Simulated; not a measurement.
# Sn3Ta, HSE06: a self-consistent calculation at fixed positions

Program: an electronic-structure code (development build), plane waves with its own PAW datasets. The cell is a known structure type with other elements put in, then strained and with its atoms displaced. It was generated, and needn't be a real material.

## Input

Lengths are in Å, energies in eV and positions fractional. Keys for the starting density, mixing and convergence are left out.

```yaml
crystal:
  lattice:
    - [0.016164, 4.246019, -0.000957]
    - [4.182155, 0.016164, -0.004653]
    - [2.104647, 2.13222, -4.990838]
  atoms:
    - { symbol: Sn, position: [0.545058, 0.465097, 0.97822] }
    - { symbol: Ta, position: [0.011907, 0.012979, 0.022967] }
    - { symbol: Sn, position: [0.622631, 0.254438, 0.547093] }
    - { symbol: Sn, position: [0.305783, 0.78995, 0.463334] }
kpoints:
  mp_grid: { grid: [3, 3, 3], shift: [0, 0, 0] }
magnetization:
  spin_polarized: false
scf:
  occupations: { method: fermi_dirac }
hamiltonian:
  pseudopotentials: { kind: paw }
  xc: hse06
basis:
  ecutwfc: 420
```

## Result

The hybrid ran on the mesh above. Its free energy and density were then corrected to a 5×5×4 mesh, by adding the change that a PBE run showed between the two meshes.

- Free energy: -28014.5282 eV per cell, -7003.6320 eV per atom (its zero depends on the PAW datasets)
- Valence electrons: 55
- k-points at the start of the run: 14
- Spin: not polarised

Electrons near each atom are the smooth valence density's integral over a sphere (radii in Å: Sn 1.40, Ta 1.40). The spheres may overlap, only waves up to 11 Å⁻¹ are summed, and the values aren't ionic charges.

| Atom | Electrons |
|---|---|
| Sn 1 | 12.44 |
| Ta 2 | 10.98 |
| Sn 3 | 12.49 |
| Sn 4 | 12.45 |

Long-wave Fourier components of the smooth valence density, as its integral over the cell times exp(-iG·r), in electrons:

| h k l | d, Å | Re | Im |
|---|---|---|---|
| 0 0 1 | 4.988 | -0.73 | 0.79 |
| 1 0 1 | 3.907 | 4.34 | 0.75 |
| 1 0 0 | 3.906 | -11.6 | -0.28 |
| 0 1 1 | 3.860 | 1.85 | -5.86 |
| 0 1 0 | 3.854 | 0.88 | -3.19 |
| 1 1 1 | 2.991 | -0.60 | -2.14 |
| 1 -1 0 | 2.968 | -0.12 | -8.95 |
| 1 0 2 | 2.619 | -2.90 | -1.90 |
| 1 0 -1 | 2.617 | 8.99 | 6.05 |
| 0 1 2 | 2.606 | -6.99 | -4.23 |
| 0 1 -1 | 2.600 | -7.01 | 0.22 |
| 1 1 2 | 2.567 | 25.5 | -0.55 |
| 1 1 0 | 2.563 | 22.9 | -0.38 |
| 1 -1 -1 | 2.552 | 20.2 | 0.66 |

This state isn't known to be the ground state.
